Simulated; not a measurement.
# S8Zn2In4, r2SCAN: a self-consistent calculation at fixed positions

Program: an electronic-structure code (development build), plane waves with its own PAW datasets. The cell is strained, with displaced atoms. It was generated, and needn't be a real material.

## Input

Lengths are in Å, energies in eV and positions fractional. Keys for the starting density, mixing and convergence are left out.

```yaml
crystal:
  lattice:
    - [3.943705, -0.139074, 0.017474]
    - [-2.092294, 3.528018, 0.050259]
    - [-1.900399, 1.657439, 24.796343]
  atoms:
    - { symbol: S, position: [0.086053, 0.907685, 0.240834] }
    - { symbol: S, position: [0.71402, 0.302661, 0.128991] }
    - { symbol: Zn, position: [0.517611, 0.504028, 0.527617] }
    - { symbol: S, position: [0.903667, 0.077449, 0.739517] }
    - { symbol: S, position: [0.550283, 0.438819, 0.63] }
    - { symbol: S, position: [0.624247, 0.364484, 0.878039] }
    - { symbol: In, position: [0.111117, 0.886576, 0.34172] }
    - { symbol: In, position: [0.221329, 0.766325, 0.678583] }
    - { symbol: S, position: [0.154798, 0.817866, 0.497228] }
    - { symbol: In, position: [0.945329, 0.043756, 0.843289] }
    - { symbol: In, position: [0.405383, 0.635071, 0.180505] }
    - { symbol: S, position: [0.454787, 0.539107, 0.374913] }
    - { symbol: S, position: [0.978993, 0.980369, 0.000747] }
    - { symbol: Zn, position: [0.689779, 0.317486, 0.030584] }
kpoints:
  mp_grid: { grid: [5, 5, 1], shift: [0.5, 0.0, 0.0] }
magnetization:
  spin_polarized: false
scf:
  occupations: { method: fermi_dirac, width: 0.1258 }
  lower_state_search: "off"
hamiltonian:
  pseudopotentials: { kind: paw }
  xc: r2scan
basis:
  ecutwfc: 500
```

## Result

- Free energy: -36354.9674 eV per cell, -2596.7834 eV per atom (its zero depends on the PAW datasets)
- Energy extrapolated to zero smearing: -36354.9510 eV per cell
- Valence electrons: 124
- k-points at the start of the run: 13
- Spin: not polarised

Electrons near each atom are the smooth valence density's integral over a sphere (radii in Å: S 1.32, Zn 1.40, In 1.40). The spheres may overlap, only waves up to 11 Å⁻¹ are summed, and the values aren't ionic charges.

| Atom | Electrons |
|---|---|
| S 1 | 5.34 |
| S 2 | 5.35 |
| Zn 3 | 11.19 |
| S 4 | 5.31 |
| S 5 | 5.37 |
| S 6 | 5.40 |
| In 7 | 11.54 |
| In 8 | 11.34 |
| S 9 | 5.32 |
| In 10 | 11.49 |
| In 11 | 11.31 |
| S 12 | 5.43 |
| S 13 | 5.30 |
| Zn 14 | 11.20 |

Long-wave Fourier components of the smooth valence density, as the integral over the cell of the density times exp(-iG·r), in electrons:

| h k l | d, Å | Re | Im |
|---|---|---|---|
| 0 0 1 | 24.773 | -0.01 | -0.54 |
| 0 0 2 | 12.387 | -4.00 | -6.11 |
| 0 0 3 | 8.258 | 0.27 | 0.00 |
| 0 0 4 | 6.193 | -3.14 | -4.57 |
| 0 0 5 | 4.955 | -1.45 | -1.50 |
| 0 0 6 | 4.129 | 44.3 | -34.6 |
| 0 0 7 | 3.539 | -1.71 | -1.40 |
| 1 -1 -1 | 3.525 | -4.10 | 4.56 |
| 1 -1 0 | 3.509 | 11.0 | -13.2 |
| 1 -1 -2 | 3.471 | -0.48 | -26.6 |
| 0 1 1 | 3.447 | 14.9 | -13.7 |
| 0 1 0 | 3.441 | -2.19 | 7.49 |
| 1 -1 1 | 3.426 | -13.2 | 6.20 |
| 0 1 2 | 3.387 | -12.5 | 4.57 |

This state isn't known to be the ground state.
